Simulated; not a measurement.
# Th2TeN2, PBE: a self-consistent calculation at fixed positions

Program: an electronic-structure code (development build), plane waves with its own PAW datasets. The cell is strained, with displaced atoms. It was generated, and needn't be a real material.

## Input

Lengths are in Å, energies in eV and positions fractional. Keys for the starting density, mixing and convergence are left out.

```yaml
crystal:
  lattice:
    - [0.035684, 4.185556, -0.019628]
    - [4.092581, 0.035684, -0.011516]
    - [2.082436, 2.141817, -6.475352]
  atoms:
    - { symbol: Th, position: [0.321484, 0.316725, 0.318073] }
    - { symbol: Th, position: [0.6595, 0.663321, 0.686497] }
    - { symbol: Te, position: [0.99513, 0.006586, 0.005683] }
    - { symbol: "N", position: [0.272467, 0.754802, 0.489616] }
    - { symbol: "N", position: [0.736564, 0.251904, 0.490484] }
kpoints:
  mp_grid: { grid: [5, 5, 3], shift: [0.5, 0.0, 0.5] }
magnetization:
  spin_polarized: false
scf:
  occupations: { method: fermi_dirac }
  lower_state_search: "off"
hamiltonian:
  pseudopotentials: { kind: paw }
  xc: pbe
basis:
  ecutwfc: 420
```

## Result

- Free energy: -34223.9430 eV per cell, -6844.7886 eV per atom (its zero depends on the PAW datasets)
- Energy extrapolated to zero smearing: -34223.9429 eV per cell
- Valence electrons: 50
- k-points at the start of the run: 38
- Spin: not polarised

Electrons near each atom are the smooth valence density's integral over a sphere (radii in Å: Th 1.40, Te 1.40, N 1.02). The spheres may overlap, only waves up to 11 Å⁻¹ are summed, and the values aren't ionic charges.

| Atom | Electrons |
|---|---|
| Th 1 | 8.71 |
| Th 2 | 8.59 |
| Te 3 | 14.19 |
| N 4 | 4.94 |
| N 5 | 4.93 |

Long-wave Fourier components of the smooth valence density, as its integral over the cell times exp(-iG·r), in electrons:

| h k l | d, Å | Re | Im |
|---|---|---|---|
| 0 0 1 | 6.460 | -2.79 | -1.02 |
| 1 0 1 | 3.992 | 5.30 | -0.34 |
| 1 0 0 | 3.970 | 4.86 | -0.01 |
| 0 1 1 | 3.907 | 4.07 | -1.23 |
| 0 1 0 | 3.895 | 6.18 | -0.86 |
| 0 0 2 | 3.230 | 11.4 | 0.41 |
| 1 0 2 | 3.015 | 16.4 | -0.20 |
| 1 0 -1 | 2.987 | 17.8 | 1.10 |
| 0 1 2 | 2.975 | 16.7 | -0.78 |
| 0 1 -1 | 2.958 | 16.7 | 0.52 |
| 1 1 1 | 2.951 | 9.62 | 0.29 |
| 1 -1 0 | 2.901 | 9.43 | 0.68 |
| 1 1 2 | 2.695 | 13.3 | -0.38 |
| 1 1 0 | 2.674 | 11.4 | -0.80 |

This state isn't known to be the ground state.
